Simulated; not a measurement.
# S2KCr, a composed functional: a self-consistent calculation at fixed positions

Program: an electronic-structure code (development build), plane waves with its own PAW datasets. The cell matches entry 1538538 of the Crystallography Open Database, at 0.966 times its volume per atom.

## Input

Lengths are in Å, energies in eV and positions fractional. Keys for the starting density, mixing and convergence are left out.

```yaml
crystal:
  lattice:
    - [1.78822823, 1.03243738, 6.97234044]
    - [-1.78822823, 1.03243738, 6.97234044]
    - [0.0, -2.06486487, 6.97234044]
  atoms:
    - { symbol: S, position: [0.276, 0.276, 0.276] }
    - { symbol: S, position: [0.724, 0.724, 0.724] }
    - { symbol: K, position: [0.5, 0.5, 0.5] }
    - { symbol: Cr, position: [0.0, 0.0, 0.0], spin: 3.0 }
kpoints:
  mp_grid: { grid: [4, 4, 4], shift: [0, 0, 0] }
magnetization:
  spin_polarized: true
scf:
  occupations: { method: fermi_dirac }
hamiltonian:
  pseudopotentials: { kind: paw }
  xc:
    exchange: pbe
    correlation: pbe
    exx: { coeff: 0.23, omega: 0.257 }
basis:
  ecutwfc: 420
```

## Result

The hybrid ran on the mesh above. Its free energy and density were then corrected to a 6×6×6 mesh, by adding the change that a PBE run showed between the two meshes.

- Free energy: -6724.9248 eV per cell, -1681.2312 eV per atom (its zero depends on the PAW datasets)
- Valence electrons: 35
- k-points at the start of the run: 13
- Spin: collinear
- Total spin moment of the cell: about 3.0 μB

Electrons near each atom are the smooth valence density's integral over a sphere (radii in Å: S 1.32, K 1.40, Cr 1.40). The spheres may overlap, only waves up to 11 Å⁻¹ are summed, and the values aren't ionic charges. The spin moments are the program's own, from other spheres that don't overlap.

| Atom | Electrons | Spin moment, μB |
|---|---|---|
| S 1 | 5.52 | -0.07 |
| S 2 | 5.52 | -0.07 |
| K 3 | 7.90 | 0.00 |
| Cr 4 | 13.46 | 2.81 |

Long-wave Fourier components of the smooth valence density, as its integral over the cell times exp(-iG·r), in electrons:

| h k l | d, Å | Re | Im |
|---|---|---|---|
| 1 1 1 | 6.972 | 9.90 | 0.00 |
| 2 2 2 | 3.486 | 12.0 | 0.00 |
| 0 0 1 | 3.064 | 3.40 | 0.00 |
| 0 1 0 | 3.064 | 3.40 | 0.00 |
| 1 0 0 | 3.064 | 3.40 | 0.00 |
| 1 1 0 | 2.970 | 9.25 | 0.00 |
| 0 1 1 | 2.970 | 9.25 | 0.00 |
| 1 0 1 | 2.970 | 9.25 | 0.00 |
| 2 1 1 | 2.665 | 16.5 | 0.00 |
| 1 1 2 | 2.665 | 16.5 | 0.00 |
| 1 2 1 | 2.665 | 16.5 | 0.00 |
| 2 2 1 | 2.489 | 1.42 | 0.00 |
| 2 1 2 | 2.489 | 1.42 | 0.00 |
| 1 2 2 | 2.489 | 1.42 | 0.00 |

This state isn't known to be the ground state.
